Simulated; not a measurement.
# Al3Si2Tb2, PBE: a self-consistent calculation at fixed positions

Program: an electronic-structure code (development build), plane waves with its own PAW datasets. The cell matches entry 1526742 of the Crystallography Open Database, at 1.039 times its volume per atom.

## Input

Lengths are in Å, energies in eV and positions fractional. Keys for the starting density, mixing and convergence are left out.

```yaml
crystal:
  lattice:
    - [5.16421765, 2.04856923, 0.0]
    - [5.16421765, -2.04856923, 0.0]
    - [1.29089741, 0.0, -6.57370418]
  atoms:
    - { symbol: Al, position: [0.0, 0.0, 0.0] }
    - { symbol: Al, position: [0.306, 0.306, 0.8662] }
    - { symbol: Al, position: [0.694, 0.694, 0.1338] }
    - { symbol: Si, position: [0.0931, 0.0931, 0.3596] }
    - { symbol: Si, position: [0.9069, 0.9069, 0.6404] }
    - { symbol: Tb, position: [0.61976, 0.61976, 0.67775] }
    - { symbol: Tb, position: [0.38024, 0.38024, 0.32225] }
kpoints:
  mp_grid: { grid: [5, 5, 3], shift: [0.5, 0.5, 0.5] }
magnetization:
  spin_polarized: true
scf:
  occupations: { method: fermi_dirac }
hamiltonian:
  pseudopotentials: { kind: paw }
  xc: pbe
basis:
  ecutwfc: 420
```

## Result

- Free energy: -22775.4109 eV per cell, -3253.6301 eV per atom (its zero depends on the PAW datasets)
- Energy extrapolated to zero smearing: -22775.1956 eV per cell
- Valence electrons: 55
- k-points at the start of the run: 38 (the crystal's symmetry wasn't imposed)
- Spin: collinear
- Total spin moment of the cell: about 0.0 μB

Electrons near each atom are the smooth valence density's integral over a sphere (radii in Å: Al 1.40, Si 1.40, Tb 1.40). The spheres may overlap, only waves up to 11 Å⁻¹ are summed, and the values aren't ionic charges. The spin moments are the program's own, from other spheres that don't overlap.

| Atom | Electrons | Spin moment, μB |
|---|---|---|
| Al 1 | 2.02 | 0.00 |
| Al 2 | 2.05 | 0.00 |
| Al 3 | 2.05 | 0.00 |
| Si 4 | 3.46 | 0.00 |
| Si 5 | 3.46 | 0.00 |
| Tb 6 | 16.82 | -5.90 |
| Tb 7 | 16.82 | 5.90 |

Long-wave Fourier components of the smooth valence density, as its integral over the cell times exp(-iG·r), in electrons:

| h k l | d, Å | Re | Im |
|---|---|---|---|
| 0 0 1 | 6.574 | -13.6 | 0.00 |
| 1 1 0 | 5.067 | 3.15 | 0.00 |
| 1 1 1 | 4.449 | 19.7 | 0.00 |
| 0 1 0 | 3.799 | -16.3 | 0.00 |
| 1 0 0 | 3.799 | -16.3 | 0.00 |
| 1 1 -1 | 3.685 | -22.1 | 0.00 |
| 0 1 1 | 3.397 | -8.75 | 0.00 |
| 1 0 1 | 3.397 | -8.75 | 0.00 |
| 0 0 2 | 3.287 | -15.1 | 0.00 |
| 0 1 -1 | 3.191 | 21.7 | 0.00 |
| 1 0 -1 | 3.191 | 21.7 | 0.00 |
| 1 1 2 | 3.038 | -17.4 | 0.00 |
| 1 2 0 | 2.607 | 13.1 | 0.00 |
| 2 1 0 | 2.607 | 13.1 | 0.00 |

This state isn't known to be the ground state. An open f shell has many self-consistent states, and a run often ends in a higher one.
